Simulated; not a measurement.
# Hg2F4Si, r2SCAN: a self-consistent calculation at fixed positions

Program: an electronic-structure code (development build), plane waves with its own PAW datasets. The cell is a crystal's, with a point defect. It was generated, and needn't be a real material.

## Input

Lengths are in Å, energies in eV and positions fractional. Keys for the starting density, mixing and convergence are left out.

```yaml
crystal:
  lattice:
    - [-2.901296, 5.905511, 2.986634]
    - [2.815471, -0.003652, 2.908113]
    - [2.836717, 2.932915, -0.024898]
  atoms:
    - { symbol: Hg, position: [0.016255, 0.95028, 0.016926] }
    - { symbol: Hg, position: [0.513877, 0.524274, 0.004661] }
    - { symbol: F, position: [0.13738, 0.365823, 0.287946] }
    - { symbol: F, position: [0.581564, 0.840231, 0.249468] }
    - { symbol: F, position: [0.32784, 0.132918, 0.788687] }
    - { symbol: F, position: [0.876706, 0.578593, 0.774152] }
    - { symbol: Si, position: [0.753974, 0.251241, 0.451941] }
kpoints:
  mp_grid: { grid: [3, 5, 5], shift: [0.5, 0.0, 0.0] }
magnetization:
  spin_polarized: false
scf:
  occupations: { method: cold, width: 0.0346 }
  lower_state_search: "off"
hamiltonian:
  pseudopotentials: { kind: paw }
  xc: r2scan
total_charge: 2
basis:
  ecutwfc: 500
```

## Result

- Free energy: -31546.3161 eV per cell, -4506.6166 eV per atom (its zero depends on the PAW datasets)
- Energy extrapolated to zero smearing: -31546.3161 eV per cell
- Valence electrons: 70
- k-points at the start of the run: 38
- Spin: not polarised

Electrons near each atom are the smooth valence density's integral over a sphere (radii in Å: Hg 1.40, F 0.96, Si 1.40). The spheres may overlap, only waves up to 11 Å⁻¹ are summed, and the values aren't ionic charges.

| Atom | Electrons |
|---|---|
| Hg 1 | 18.15 |
| Hg 2 | 18.15 |
| F 3 | 6.54 |
| F 4 | 6.61 |
| F 5 | 6.58 |
| F 6 | 6.59 |
| Si 7 | 2.35 |

Long-wave Fourier components of the smooth valence density, as its integral over the cell times exp(-iG·r), in electrons:

| h k l | d, Å | Re | Im |
|---|---|---|---|
| 1 0 0 | 6.797 | 0.20 | -0.66 |
| 1 0 1 | 3.534 | -1.26 | 0.86 |
| 0 1 0 | 3.511 | -2.45 | 4.17 |
| 0 1 1 | 3.428 | 2.83 | 6.12 |
| 2 0 0 | 3.398 | 24.5 | -5.15 |
| 0 0 1 | 3.371 | 26.8 | -2.23 |
| 1 -1 0 | 3.337 | 25.3 | -3.98 |
| 1 1 1 | 3.331 | 24.7 | -3.34 |
| 2 0 1 | 2.944 | 4.45 | -7.71 |
| 1 1 0 | 2.940 | 4.03 | -5.59 |
| 1 -1 -1 | 2.847 | 3.77 | -5.67 |
| 2 1 1 | 2.688 | 4.84 | 0.02 |
| 1 0 -1 | 2.680 | -0.55 | -1.66 |
| 2 -1 0 | 2.656 | -2.11 | -11.1 |

This state isn't known to be the ground state.
